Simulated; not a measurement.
# S6P2Rb2, r2SCAN: a self-consistent calculation at fixed positions

Program: an electronic-structure code (development build), plane waves with its own PAW datasets. The cell is a known structure type with other elements put in, at an estimated volume, with no exact symmetry. It was generated, and needn't be a real material.

## Input

Lengths are in Å, energies in eV and positions fractional. Keys for the starting density, mixing and convergence are left out.

```yaml
crystal:
  lattice:
    - [-0.00592413, 7.2743559, 0.01758582]
    - [4.1739379, -3.62907992, 4.73102034]
    - [4.15586193, 3.62226222, -4.72033289]
  atoms:
    - { symbol: S, position: [0.493317, 0.296814, 0.306282] }
    - { symbol: S, position: [0.489851, 0.692874, 0.695785] }
    - { symbol: P, position: [0.335309, 0.331893, 0.661161] }
    - { symbol: P, position: [0.658246, 0.657037, 0.338531] }
    - { symbol: Rb, position: [0.000672, 0.733668, 0.729027] }
    - { symbol: Rb, position: [0.008048, 0.270359, 0.262287] }
    - { symbol: S, position: [0.46412, 0.215899, 0.782516] }
    - { symbol: S, position: [0.97849, 0.221665, 0.770725] }
    - { symbol: S, position: [0.532675, 0.784383, 0.225969] }
    - { symbol: S, position: [0.006445, 0.771816, 0.235194] }
kpoints:
  mp_grid: { grid: [3, 3, 3], shift: [0.0, 0.5, 0.0] }
magnetization:
  spin_polarized: false
scf:
  occupations: { method: fermi_dirac }
  lower_state_search: "off"
hamiltonian:
  pseudopotentials: { kind: paw }
  xc: r2scan
basis:
  ecutwfc: 500
```

## Result

- Free energy: -13516.5629 eV per cell, -1351.6563 eV per atom (its zero depends on the PAW datasets)
- Energy extrapolated to zero smearing: -13516.5628 eV per cell
- Valence electrons: 64
- k-points at the start of the run: 14
- Spin: not polarised

Electrons near each atom are the smooth valence density's integral over a sphere (radii in Å: S 1.32, P 1.39, Rb 1.40). The spheres may overlap, only waves up to 11 Å⁻¹ are summed, and the values aren't ionic charges.

| Atom | Electrons |
|---|---|
| S 1 | 5.32 |
| S 2 | 5.31 |
| P 3 | 4.98 |
| P 4 | 5.05 |
| Rb 5 | 7.45 |
| Rb 6 | 7.45 |
| S 7 | 5.29 |
| S 8 | 5.33 |
| S 9 | 5.30 |
| S 10 | 5.39 |

Long-wave Fourier components of the smooth valence density, as the integral over the cell of the density times exp(-iG·r), in electrons:

| h k l | d, Å | Re | Im |
|---|---|---|---|
| 0 1 0 | 6.262 | -5.04 | -0.18 |
| 0 0 1 | 6.246 | -5.96 | -0.08 |
| 1 0 0 | 5.782 | 0.83 | -0.59 |
| 1 -1 1 | 5.755 | 0.72 | -0.13 |
| 1 -1 0 | 5.484 | 9.40 | 0.04 |
| 1 0 1 | 5.475 | 9.20 | 0.31 |
| 0 1 -1 | 4.734 | 1.74 | -0.80 |
| 0 1 1 | 4.165 | 3.87 | -0.33 |
| 2 -1 1 | 3.637 | 7.13 | -0.05 |
| 1 1 0 | 3.591 | -2.38 | 0.22 |
| 1 0 -1 | 3.587 | -1.86 | 0.13 |
| 1 -2 1 | 3.580 | -0.75 | 0.02 |
| 1 -1 2 | 3.572 | -0.29 | -0.06 |
| 1 1 1 | 3.380 | -6.39 | 0.78 |

This state isn't known to be the ground state.
